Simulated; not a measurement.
# Se4Nb2Zn, PBE +U with spin-orbit coupling: a self-consistent calculation at fixed positions

Program: an electronic-structure code (development build), plane waves with its own PAW datasets. The cell is a known structure type with other elements put in, at an estimated volume. It was generated, and needn't be a real material.

## Input

Lengths are in Å, energies in eV and positions fractional. Keys for the starting density, mixing and convergence are left out.

```yaml
crystal:
  lattice:
    - [0.0, 5.450279, 0.0]
    - [5.450279, 0.0, 0.0]
    - [2.725139, 2.725139, -5.449324]
  atoms:
    - { symbol: Se, position: [0.35, 0.39, 0.74] }
    - { symbol: Se, position: [0.61, 0.09, 0.26] }
    - { symbol: Se, position: [0.91, 0.87, 0.74] }
    - { symbol: Se, position: [0.13, 0.65, 0.26] }
    - { symbol: Nb, position: [0.75, 0.25, 0.5], spin: 1, spin_axis: [-0.28149, -0.75494, 0.59231] }
    - { symbol: Zn, position: [0.0, 0.0, 0.0] }
    - { symbol: Nb, position: [0.5, 0.5, 0.0], spin: 1, spin_axis: [-0.28149, -0.75494, 0.59231] }
kpoints:
  mp_grid: { grid: [4, 4, 4], shift: [0.0, 0.0, 0.5] }
magnetization:
  noncollinear: true
  spin_orbit: true
scf:
  occupations: { method: fermi_dirac }
hamiltonian:
  pseudopotentials: { kind: paw_fr }
  xc: pbe
  hubbard:
    sites: [{ species: Nb, l: d, u_eff: 2.51 }]
    projectors: all-electron-ortho-atomic
basis:
  ecutwfc: 420
```

## Result

- Free energy: -34299.3757 eV per cell, -4899.9108 eV per atom (its zero depends on the PAW datasets)
- Energy extrapolated to zero smearing: -34299.3507 eV per cell
- Valence electrons: 102
- k-points at the start of the run: 64
- Spin: spinor wavefunctions
- Total spin moment of the cell: about (-1.4, -3.7, 0.0) μB

Electrons near each atom are the smooth valence density's integral over a sphere (radii in Å: Se 1.40, Nb 1.40, Zn 1.40). The spheres may overlap, only waves up to 11 Å⁻¹ are summed, and the values aren't ionic charges. The spin moments are the program's own, under a smooth weight round each atom that overlaps its neighbours', so an atom can show some of a neighbour's spin and they needn't add up to the total.

| Atom | Electrons | Spin moment (x, y, z), μB |
|---|---|---|
| Se 1 | 15.32 | 0.00, 0.00, 0.00 |
| Se 2 | 15.32 | 0.00, 0.00, 0.00 |
| Se 3 | 15.32 | 0.00, 0.00, 0.00 |
| Se 4 | 15.32 | 0.00, 0.00, 0.00 |
| Nb 5 | 11.49 | -0.41, -1.19, 0.00 |
| Zn 6 | 11.68 | -0.01, -0.04, 0.00 |
| Nb 7 | 11.54 | -0.46, -1.19, 0.00 |

Eigenvalues of the Hubbard occupation matrices (spin and orbital together):

- Nb 5 4d: 0.11 0.14 0.24 0.24 0.26 0.42 0.44 0.45 0.86 0.90
- Nb 7 4d: 0.11 0.13 0.24 0.25 0.25 0.41 0.41 0.48 0.87 0.92

Long-wave Fourier components of the smooth valence density, as its integral over the cell times exp(-iG·r), in electrons:

| h k l | d, Å | Re | Im |
|---|---|---|---|
| 0 0 1 | 5.449 | 6.99 | 0.00 |
| 0 1 0 | 4.875 | 2.72 | -4.83 |
| 1 0 0 | 4.875 | 2.72 | 4.83 |
| 0 1 1 | 4.875 | 2.72 | 4.83 |
| 1 0 1 | 4.875 | 2.72 | -4.83 |
| 1 -1 0 | 3.854 | 8.79 | 0.00 |
| 1 1 1 | 3.854 | 8.79 | 0.00 |
| 1 1 0 | 3.147 | 22.9 | 44.2 |
| 1 -1 1 | 3.147 | 22.9 | 44.2 |
| 1 -1 -1 | 3.147 | 22.9 | -44.2 |
| 1 1 2 | 3.147 | 22.9 | -44.2 |
| 0 1 -1 | 3.023 | -0.52 | 10.3 |
| 1 0 -1 | 3.023 | -0.52 | -10.3 |
| 0 1 2 | 3.023 | -0.52 | -10.3 |

This state isn't known to be the ground state.
